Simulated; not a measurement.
# O6Rb2Na4B2F, PBE: a self-consistent calculation at fixed positions

Program: an electronic-structure code (development build), plane waves with its own PAW datasets. The cell is a crystal's, with a point defect. It was generated, and needn't be a real material.

## Input

Lengths are in Å, energies in eV and positions fractional. Keys for the starting density, mixing and convergence are left out.

```yaml
crystal:
  lattice:
    - [6.063417, 0.037714, -0.069428]
    - [0.034929, 5.967373, -0.175943]
    - [-0.062817, -0.171886, 5.838086]
  atoms:
    - { symbol: O, position: [0.243687, 0.941606, 0.650137] }
    - { symbol: O, position: [0.251617, 0.539831, 0.654673] }
    - { symbol: O, position: [0.743583, 0.035491, 0.334179] }
    - { symbol: O, position: [0.738767, 0.465311, 0.342876] }
    - { symbol: Rb, position: [0.751506, 0.746799, 0.884014] }
    - { symbol: Rb, position: [0.261868, 0.253639, 0.115433] }
    - { symbol: O, position: [0.258122, 0.749913, 0.04259] }
    - { symbol: O, position: [0.747227, 0.237575, 0.982586] }
    - { symbol: Na, position: [0.477781, 0.755034, 0.357623] }
    - { symbol: Na, position: [0.01403, 0.734512, 0.353387] }
    - { symbol: Na, position: [0.993953, 0.247688, 0.649078] }
    - { symbol: Na, position: [0.533184, 0.241373, 0.634549] }
    - { symbol: B, position: [0.245325, 0.743818, 0.779566] }
    - { symbol: B, position: [0.74691, 0.249863, 0.21626] }
    - { symbol: F, position: [0.104393, 0.56799, 0.73825] }
kpoints:
  mp_grid: { grid: [3, 3, 3], shift: [0.0, 0.5, 0.5] }
magnetization:
  spin_polarized: false
scf:
  occupations: { method: fermi_dirac }
  lower_state_search: "off"
hamiltonian:
  pseudopotentials: { kind: paw }
  xc: pbe
basis:
  ecutwfc: 420
```

## Result

- Free energy: -16998.8996 eV per cell, -1133.2600 eV per atom (its zero depends on the PAW datasets)
- Energy extrapolated to zero smearing: -16998.8804 eV per cell
- Valence electrons: 103
- k-points at the start of the run: 14
- Spin: not polarised

Electrons near each atom are the smooth valence density's integral over a sphere (radii in Å: O 0.95, Rb 1.40, Na 1.40, B 1.15, F 0.96). The spheres may overlap, only waves up to 11 Å⁻¹ are summed, and the values aren't ionic charges.

| Atom | Electrons |
|---|---|
| O 1 | 5.77 |
| O 2 | 7.36 |
| O 3 | 5.73 |
| O 4 | 5.76 |
| Rb 5 | 7.50 |
| Rb 6 | 7.50 |
| O 7 | 5.72 |
| O 8 | 5.83 |
| Na 9 | 8.46 |
| Na 10 | 8.42 |
| Na 11 | 8.48 |
| Na 12 | 8.38 |
| B 13 | 5.70 |
| B 14 | 4.77 |
| F 15 | 8.08 |

Long-wave Fourier components of the smooth valence density, as its integral over the cell times exp(-iG·r), in electrons:

| h k l | d, Å | Re | Im |
|---|---|---|---|
| 1 0 0 | 6.062 | 3.93 | -3.45 |
| 0 1 0 | 5.959 | -5.61 | 3.51 |
| 0 0 1 | 5.829 | -10.3 | 4.60 |
| 0 1 -1 | 4.295 | -6.48 | 4.02 |
| 1 1 0 | 4.274 | 8.16 | 6.21 |
| 1 0 -1 | 4.248 | -12.5 | -5.46 |
| 1 -1 0 | 4.226 | -18.3 | 1.45 |
| 1 0 1 | 4.157 | 12.0 | 6.75 |
| 0 1 1 | 4.050 | 7.98 | -5.39 |
| 1 1 -1 | 3.545 | 2.58 | 2.26 |
| 1 -1 1 | 3.466 | 1.01 | -3.85 |
| 1 -1 -1 | 3.379 | 4.59 | 5.36 |
| 1 1 1 | 3.356 | -5.04 | -1.94 |
| 2 0 0 | 3.031 | -10.9 | -6.81 |

This state isn't known to be the ground state.
